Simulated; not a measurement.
# Au2Si2Y, PBE with spin-orbit coupling: a self-consistent calculation at fixed positions

Program: an electronic-structure code (development build), plane waves with its own PAW datasets. The cell is a known structure type with other elements put in, then strained and with its atoms displaced. It was generated, and needn't be a real material.

## Input

Lengths are in Å, energies in eV and positions fractional. Keys for the starting density, mixing and convergence are left out.

```yaml
crystal:
  lattice:
    - [-0.051885, 4.13491, 0.018037]
    - [4.192471, -0.051885, -0.042305]
    - [2.120555, 2.020083, -4.757275]
  atoms:
    - { symbol: Au, position: [0.745059, 0.210735, 0.485364] }
    - { symbol: Au, position: [0.230003, 0.765068, 0.520796] }
    - { symbol: Si, position: [0.416874, 0.423475, 0.174722] }
    - { symbol: Si, position: [0.645916, 0.579572, 0.729529] }
    - { symbol: "Y", position: [0.988538, 0.056658, 0.988698] }
kpoints:
  mp_grid: { grid: [5, 5, 4], shift: [0.5, 0.0, 0.5] }
magnetization:
  noncollinear: true
  spin_orbit: true
scf:
  occupations: { method: fermi_dirac }
hamiltonian:
  pseudopotentials: { kind: paw_fr }
  xc: pbe
basis:
  ecutwfc: 420
```

## Result

- Free energy: -31496.1494 eV per cell, -6299.2299 eV per atom (its zero depends on the PAW datasets)
- Energy extrapolated to zero smearing: -31496.1307 eV per cell
- Valence electrons: 57
- k-points at the start of the run: 50
- Spin: spinor wavefunctions, with every site's spin moment under 0.01 μB

Electrons near each atom are the smooth valence density's integral over a sphere (radii in Å: Au 1.40, Si 1.40, Y 1.40). The spheres may overlap, only waves up to 11 Å⁻¹ are summed, and the values aren't ionic charges.

| Atom | Electrons |
|---|---|
| Au 1 | 18.29 |
| Au 2 | 18.32 |
| Si 3 | 3.79 |
| Si 4 | 4.42 |
| Y 5 | 9.00 |

Long-wave Fourier components of the smooth valence density, as its integral over the cell times exp(-iG·r), in electrons:

| h k l | d, Å | Re | Im |
|---|---|---|---|
| 0 0 1 | 4.744 | -22.0 | 1.45 |
| 0 1 1 | 3.863 | -3.53 | -3.05 |
| 0 1 0 | 3.805 | 7.66 | -1.99 |
| 1 0 0 | 3.802 | 5.23 | 1.14 |
| 1 0 1 | 3.778 | 5.48 | 0.78 |
| 1 -1 0 | 2.980 | -15.9 | 1.70 |
| 1 1 1 | 2.907 | -15.0 | -3.89 |
| 0 1 2 | 2.550 | 12.3 | -0.21 |
| 1 -1 -1 | 2.547 | 22.6 | 1.92 |
| 1 0 -1 | 2.522 | 1.50 | -0.55 |
| 1 0 2 | 2.502 | 1.04 | 0.91 |
| 1 -1 1 | 2.500 | 23.3 | 1.70 |
| 0 1 -1 | 2.500 | 2.88 | -1.87 |
| 1 1 2 | 2.488 | 22.0 | 1.54 |

This state isn't known to be the ground state.
